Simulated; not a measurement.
# Rb4Se6C2, r2SCAN with spin-orbit coupling: a self-consistent calculation at fixed positions

Program: an electronic-structure code (development build), plane waves with its own PAW datasets. The cell is a known structure type with other elements put in, then strained and with its atoms displaced. It was generated, and needn't be a real material.

## Input

Lengths are in Å, energies in eV and positions fractional. Keys for the starting density, mixing and convergence are left out.

```yaml
crystal:
  lattice:
    - [0.02089, 6.916112, -0.00294]
    - [6.645217, -3.437723, 0.061638]
    - [-1.307642, 3.457643, -8.063904]
  atoms:
    - { symbol: Rb, position: [0.80026, 0.426162, 0.828684] }
    - { symbol: Rb, position: [0.195333, 0.573145, 0.193633] }
    - { symbol: Se, position: [0.114328, 0.795148, 0.591418] }
    - { symbol: Se, position: [0.903041, 0.173902, 0.401892] }
    - { symbol: C, position: [0.112135, 0.053737, 0.794592] }
    - { symbol: C, position: [0.864651, 0.963158, 0.200458] }
    - { symbol: Se, position: [0.281466, 0.001048, 0.999001] }
    - { symbol: Se, position: [0.693093, 0.994381, 0.007667] }
    - { symbol: Rb, position: [0.56493, 0.782597, 0.628176] }
    - { symbol: Rb, position: [0.416207, 0.205865, 0.364665] }
    - { symbol: Se, position: [0.298293, 0.384334, 0.77936] }
    - { symbol: Se, position: [0.700395, 0.633832, 0.224763] }
kpoints:
  mp_grid: { grid: [3, 3, 3], shift: [0.0, 0.5, 0.0] }
magnetization:
  noncollinear: true
  spin_orbit: true
scf:
  occupations: { method: fermi_dirac, width: 0.0762 }
hamiltonian:
  pseudopotentials: { kind: paw_fr }
  xc: r2scan
basis:
  ecutwfc: 500
```

## Result

- Free energy: -46448.2618 eV per cell, -3870.6885 eV per atom (its zero depends on the PAW datasets)
- Energy extrapolated to zero smearing: -46448.2161 eV per cell
- Valence electrons: 140
- k-points at the start of the run: 14
- Spin: spinor wavefunctions, with every site's spin moment under 0.01 μB

Electrons near each atom are the smooth valence density's integral over a sphere (radii in Å: Rb 1.40, Se 1.40, C 1.06). The spheres may overlap, only waves up to 11 Å⁻¹ are summed, and the values aren't ionic charges.

| Atom | Electrons |
|---|---|
| Rb 1 | 7.47 |
| Rb 2 | 7.47 |
| Se 3 | 14.91 |
| Se 4 | 15.07 |
| C 5 | 3.11 |
| C 6 | 3.24 |
| Se 7 | 14.73 |
| Se 8 | 14.72 |
| Rb 9 | 7.48 |
| Rb 10 | 7.47 |
| Se 11 | 14.92 |
| Se 12 | 14.94 |

Long-wave Fourier components of the smooth valence density, as its integral over the cell times exp(-iG·r), in electrons:

| h k l | d, Å | Re | Im |
|---|---|---|---|
| 0 0 1 | 8.050 | 8.32 | -1.87 |
| 0 1 0 | 6.559 | 16.3 | 2.47 |
| 1 0 0 | 5.888 | 2.86 | -2.25 |
| 1 -1 1 | 5.864 | 4.10 | -3.77 |
| 1 0 1 | 5.587 | 9.11 | 1.03 |
| 0 1 -1 | 5.570 | 8.06 | 1.76 |
| 1 -1 0 | 5.561 | 9.32 | 2.87 |
| 0 1 1 | 4.707 | 12.9 | -4.76 |
| 1 0 -1 | 4.207 | -39.6 | 1.92 |
| 1 -1 2 | 4.200 | -36.7 | 0.59 |
| 0 0 2 | 4.025 | -1.94 | 0.79 |
| 1 0 2 | 3.890 | -2.88 | 1.36 |
| 1 -1 -1 | 3.879 | -4.56 | 0.95 |
| 1 1 0 | 3.731 | -0.14 | 0.24 |

This state isn't known to be the ground state.
